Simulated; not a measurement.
# Cu4O8Cr4, PBE: a self-consistent calculation at fixed positions

Program: an electronic-structure code (development build), plane waves with its own PAW datasets. The cell is strained, with displaced atoms. It was generated, and needn't be a real material.

## Input

Lengths are in Å, energies in eV and positions fractional. Keys for the starting density, mixing and convergence are left out.

```yaml
crystal:
  lattice:
    - [4.625335, 2.56559, -0.052587]
    - [-2.915983, 4.840934, 0.039447]
    - [2.93046, -1.561624, 5.824458]
  atoms:
    - { symbol: Cu, position: [0.00323, 0.010197, 0.016462] }
    - { symbol: Cu, position: [0.010717, 0.502792, 0.017767] }
    - { symbol: Cu, position: [0.492144, 0.247489, 0.993046] }
    - { symbol: Cu, position: [0.504098, 0.757663, 0.009413] }
    - { symbol: O, position: [0.411815, 0.406375, 0.328309] }
    - { symbol: O, position: [0.409363, 0.924626, 0.332412] }
    - { symbol: O, position: [0.870379, 0.172613, 0.336806] }
    - { symbol: O, position: [0.890784, 0.685919, 0.327999] }
    - { symbol: O, position: [0.096893, 0.337103, 0.666276] }
    - { symbol: O, position: [0.080837, 0.842474, 0.683615] }
    - { symbol: O, position: [0.600224, 0.096338, 0.678308] }
    - { symbol: O, position: [0.605214, 0.594833, 0.696813] }
    - { symbol: Cr, position: [0.993707, 0.994514, 0.509241] }
    - { symbol: Cr, position: [0.009623, 0.495775, 0.495075] }
    - { symbol: Cr, position: [0.506174, 0.255295, 0.504933] }
    - { symbol: Cr, position: [0.526179, 0.768642, 0.517224] }
kpoints:
  mp_grid: { grid: [4, 4, 3], shift: [0.5, 0.5, 0.5] }
magnetization:
  spin_polarized: false
scf:
  occupations: { method: fermi_dirac }
  lower_state_search: "off"
hamiltonian:
  pseudopotentials: { kind: paw }
  xc: pbe
basis:
  ecutwfc: 420
```

## Result

- Free energy: -44548.1721 eV per cell, -2784.2608 eV per atom (its zero depends on the PAW datasets)
- Energy extrapolated to zero smearing: -44547.8755 eV per cell
- Valence electrons: 180
- k-points at the start of the run: 24
- Spin: not polarised

Electrons near each atom are the smooth valence density's integral over a sphere (radii in Å: Cu 1.40, O 0.95, Cr 1.40). The spheres may overlap, only waves up to 11 Å⁻¹ are summed, and the values aren't ionic charges.

| Atom | Electrons |
|---|---|
| Cu 1 | 18.68 |
| Cu 2 | 18.67 |
| Cu 3 | 18.74 |
| Cu 4 | 18.87 |
| O 5 | 5.70 |
| O 6 | 5.73 |
| O 7 | 5.77 |
| O 8 | 5.80 |
| O 9 | 5.74 |
| O 10 | 5.72 |
| O 11 | 5.83 |
| O 12 | 5.74 |
| Cr 13 | 14.50 |
| Cr 14 | 14.23 |
| Cr 15 | 14.64 |
| Cr 16 | 14.30 |

Long-wave Fourier components of the smooth valence density, as its integral over the cell times exp(-iG·r), in electrons:

| h k l | d, Å | Re | Im |
|---|---|---|---|
| 0 0 1 | 5.861 | 0.57 | -1.24 |
| 0 1 0 | 5.114 | 2.87 | -1.27 |
| 1 0 0 | 5.089 | -0.61 | 2.63 |
| 0 1 -1 | 5.062 | -1.00 | -0.43 |
| 1 0 1 | 4.491 | -0.60 | -7.82 |
| 1 -1 1 | 3.895 | 0.93 | 2.32 |
| 1 1 0 | 3.768 | -4.70 | 3.01 |
| 1 -1 0 | 3.465 | 1.12 | 1.50 |
| 1 0 -1 | 3.412 | -0.60 | -1.26 |
| 1 1 -1 | 3.345 | 0.38 | -3.19 |
| 0 1 1 | 3.233 | -0.26 | 0.96 |
| 0 1 -2 | 3.194 | -1.94 | -0.71 |
| 1 -1 2 | 3.060 | 4.77 | 2.09 |
| 1 1 1 | 3.019 | 0.52 | -1.24 |

This state isn't known to be the ground state.
